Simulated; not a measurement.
# CsInMo2O7N, r2SCAN: a self-consistent calculation at fixed positions

Program: an electronic-structure code (development build), plane waves with its own PAW datasets. The cell is a crystal's, with a point defect. It was generated, and needn't be a real material.

## Input

Lengths are in Å, energies in eV and positions fractional. Keys for the starting density, mixing and convergence are left out.

```yaml
crystal:
  lattice:
    - [5.690632, -0.040419, -0.018842]
    - [-2.88032, 5.003747, 0.024317]
    - [-0.02728, 0.024904, 8.3908]
  atoms:
    - { symbol: Cs, position: [0.0179, 0.020893, 0.985957] }
    - { symbol: In, position: [0.996715, 0.000227, 0.488953] }
    - { symbol: Mo, position: [0.322905, 0.653542, 0.711174] }
    - { symbol: Mo, position: [0.665, 0.340545, 0.282898] }
    - { symbol: O, position: [0.325015, 0.649581, 0.927718] }
    - { symbol: O, position: [0.65833, 0.319571, 0.079402] }
    - { symbol: O, position: [0.169509, 0.331035, 0.6156] }
    - { symbol: O, position: [0.681218, 0.848346, 0.641603] }
    - { symbol: O, position: [0.178751, 0.844082, 0.634055] }
    - { symbol: "N", position: [0.307674, 0.15583, 0.366663] }
    - { symbol: O, position: [0.841128, 0.701586, 0.36796] }
    - { symbol: O, position: [0.839646, 0.138304, 0.349064] }
kpoints:
  mp_grid: { grid: [4, 4, 2], shift: [0.5, 0.5, 0.0] }
magnetization:
  spin_polarized: false
scf:
  occupations: { method: fermi_dirac }
  lower_state_search: "off"
hamiltonian:
  pseudopotentials: { kind: paw }
  xc: r2scan
basis:
  ecutwfc: 500
```

## Result

- Free energy: -25595.5631 eV per cell, -2132.9636 eV per atom (its zero depends on the PAW datasets)
- Energy extrapolated to zero smearing: -25595.4758 eV per cell
- Valence electrons: 97
- k-points at the start of the run: 16
- Spin: not polarised

Electrons near each atom are the smooth valence density's integral over a sphere (radii in Å: Cs 1.40, In 1.40, Mo 1.40, O 0.95, N 1.02). The spheres may overlap, only waves up to 11 Å⁻¹ are summed, and the values aren't ionic charges.

| Atom | Electrons |
|---|---|
| Cs 1 | 6.68 |
| In 2 | 13.09 |
| Mo 3 | 13.87 |
| Mo 4 | 13.57 |
| O 5 | 5.64 |
| O 6 | 5.73 |
| O 7 | 5.81 |
| O 8 | 5.74 |
| O 9 | 5.78 |
| N 10 | 4.91 |
| O 11 | 5.80 |
| O 12 | 5.74 |

Long-wave Fourier components of the smooth valence density, as its integral over the cell times exp(-iG·r), in electrons:

| h k l | d, Å | Re | Im |
|---|---|---|---|
| 0 0 1 | 8.391 | -22.0 | -0.39 |
| 0 1 0 | 4.983 | 6.54 | 0.12 |
| 1 -1 0 | 4.972 | 7.86 | 2.52 |
| 1 0 0 | 4.912 | 7.25 | -0.76 |
| 0 1 1 | 4.296 | -37.1 | -3.39 |
| 1 -1 -1 | 4.293 | 13.8 | 0.18 |
| 0 1 -1 | 4.273 | 14.5 | -0.87 |
| 1 -1 1 | 4.261 | -37.6 | -2.47 |
| 1 0 -1 | 4.244 | -39.5 | 0.69 |
| 1 0 1 | 4.234 | 16.1 | -0.94 |
| 0 0 2 | 4.195 | -0.85 | 0.11 |
| 1 -1 -2 | 3.220 | 9.55 | -3.53 |
| 0 1 2 | 3.219 | 18.7 | 1.37 |
| 0 1 -2 | 3.200 | 9.21 | -2.71 |

This state isn't known to be the ground state.
